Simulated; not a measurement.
# Rh2P2Sm, PBE: a self-consistent calculation at fixed positions

Program: an electronic-structure code (development build), plane waves with its own PAW datasets. The cell is a known structure type with other elements put in, then strained and with its atoms displaced. It was generated, and needn't be a real material.

## Input

Lengths are in Å, energies in eV and positions fractional. Keys for the starting density, mixing and convergence are left out.

```yaml
crystal:
  lattice:
    - [-0.056084, 4.079157, -0.003274]
    - [4.168553, -0.056084, 0.262428]
    - [1.726451, 2.015651, -4.911546]
  atoms:
    - { symbol: Rh, position: [0.753742, 0.242464, 0.493029] }
    - { symbol: Rh, position: [0.237758, 0.729628, 0.488401] }
    - { symbol: P, position: [0.393843, 0.366264, 0.220894] }
    - { symbol: P, position: [0.669662, 0.668818, 0.703156] }
    - { symbol: Sm, position: [0.008321, 0.967601, 0.015246] }
kpoints:
  mp_grid: { grid: [5, 5, 4], shift: [0.0, 0.0, 0.5] }
magnetization:
  spin_polarized: false
scf:
  occupations: { method: fermi_dirac }
  lower_state_search: "off"
hamiltonian:
  pseudopotentials: { kind: paw }
  xc: pbe
basis:
  ecutwfc: 420
```

## Result

- Free energy: -22562.0071 eV per cell, -4512.4014 eV per atom (its zero depends on the PAW datasets)
- Energy extrapolated to zero smearing: -22561.5898 eV per cell
- Valence electrons: 60
- k-points at the start of the run: 50
- Spin: not polarised

Electrons near each atom are the smooth valence density's integral over a sphere (radii in Å: Rh 1.40, P 1.39, Sm 1.40). The spheres may overlap, only waves up to 11 Å⁻¹ are summed, and the values aren't ionic charges.

| Atom | Electrons |
|---|---|
| Rh 1 | 16.54 |
| Rh 2 | 16.63 |
| P 3 | 4.81 |
| P 4 | 5.16 |
| Sm 5 | 13.72 |

Long-wave Fourier components of the smooth valence density, as its integral over the cell times exp(-iG·r), in electrons:

| h k l | d, Å | Re | Im |
|---|---|---|---|
| 0 0 1 | 5.010 | -16.4 | -2.95 |
| 0 1 0 | 4.013 | 6.44 | 2.48 |
| 1 0 0 | 3.779 | 8.46 | 0.14 |
| 1 0 1 | 3.776 | 4.94 | -1.84 |
| 0 1 1 | 3.666 | 7.67 | 0.80 |
| 1 -1 0 | 2.946 | -9.56 | -1.19 |
| 1 1 1 | 2.867 | -8.93 | -3.34 |
| 0 1 -1 | 2.779 | 10.5 | 1.53 |
| 1 -1 1 | 2.646 | 25.8 | -2.72 |
| 1 1 0 | 2.590 | 25.2 | 3.48 |
| 1 0 -1 | 2.585 | 8.34 | -0.46 |
| 1 0 2 | 2.583 | 10.2 | -1.09 |
| 0 0 2 | 2.505 | 22.8 | -0.34 |
| 0 1 2 | 2.451 | 6.85 | 0.30 |

This state isn't known to be the ground state.
